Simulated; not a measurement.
# ZrRb2Cl6, r2SCANh: a self-consistent calculation at fixed positions

Program: an electronic-structure code (development build), plane waves with its own PAW datasets. The cell is a known structure type with other elements put in, at an estimated volume. It was generated, and needn't be a real material.

## Input

Lengths are in Å, energies in eV and positions fractional. Keys for the starting density, mixing and convergence are left out.

```yaml
crystal:
  lattice:
    - [0.0, 5.142983, 5.142983]
    - [5.142983, 0.0, 5.142983]
    - [5.142983, 5.142983, 0.0]
  atoms:
    - { symbol: Zr, position: [0.0, 0.0, 0.0] }
    - { symbol: Rb, position: [0.25, 0.25, 0.25] }
    - { symbol: Rb, position: [0.75, 0.75, 0.75] }
    - { symbol: Cl, position: [0.765, 0.235, 0.235] }
    - { symbol: Cl, position: [0.235, 0.765, 0.235] }
    - { symbol: Cl, position: [0.235, 0.765, 0.765] }
    - { symbol: Cl, position: [0.765, 0.235, 0.765] }
    - { symbol: Cl, position: [0.235, 0.235, 0.765] }
    - { symbol: Cl, position: [0.765, 0.765, 0.235] }
kpoints:
  mp_grid: { grid: [2, 2, 2], shift: [0, 0, 0] }
magnetization:
  spin_polarized: false
scf:
  occupations: { method: fermi_dirac }
hamiltonian:
  pseudopotentials: { kind: paw }
  xc: r2scanh
basis:
  ecutwfc: 500
```

## Result

The hybrid ran on the mesh above. Its free energy and density were then corrected to a 3×3×3 mesh, by adding the change that an r2SCAN run showed between the two meshes.

- Free energy: -17271.7026 eV per cell, -1919.0781 eV per atom (its zero depends on the PAW datasets)
- Valence electrons: 72
- k-points at the start of the run: 3
- Spin: not polarised

Electrons near each atom are the smooth valence density's integral over a sphere (radii in Å: Zr 1.40, Rb 1.40, Cl 1.28). The spheres may overlap, only waves up to 11 Å⁻¹ are summed, and the values aren't ionic charges.

| Atom | Electrons |
|---|---|
| Zr 1 | 10.08 |
| Rb 2 | 7.43 |
| Rb 3 | 7.43 |
| Cl 4 | 6.29 |
| Cl 5 | 6.29 |
| Cl 6 | 6.29 |
| Cl 7 | 6.29 |
| Cl 8 | 6.29 |
| Cl 9 | 6.29 |

Long-wave Fourier components of the smooth valence density, as its integral over the cell times exp(-iG·r), in electrons:

| h k l | d, Å | Re | Im |
|---|---|---|---|
| 0 0 1 | 5.939 | 12.8 | 0.00 |
| 0 1 0 | 5.939 | 12.8 | 0.00 |
| 1 0 0 | 5.939 | 12.8 | 0.00 |
| 1 1 1 | 5.939 | 12.8 | 0.00 |
| 0 1 1 | 5.143 | 7.22 | 0.00 |
| 1 0 1 | 5.143 | 7.22 | 0.00 |
| 1 1 0 | 5.143 | 7.22 | 0.00 |
| 0 1 -1 | 3.637 | 8.67 | 0.00 |
| 1 0 -1 | 3.637 | 8.67 | 0.00 |
| 1 1 2 | 3.637 | 8.67 | 0.00 |
| 1 2 1 | 3.637 | 8.67 | 0.00 |
| 1 -1 0 | 3.637 | 8.67 | 0.00 |
| 2 1 1 | 3.637 | 8.67 | 0.00 |
| 0 1 2 | 3.101 | 5.27 | 0.00 |

This state isn't known to be the ground state.
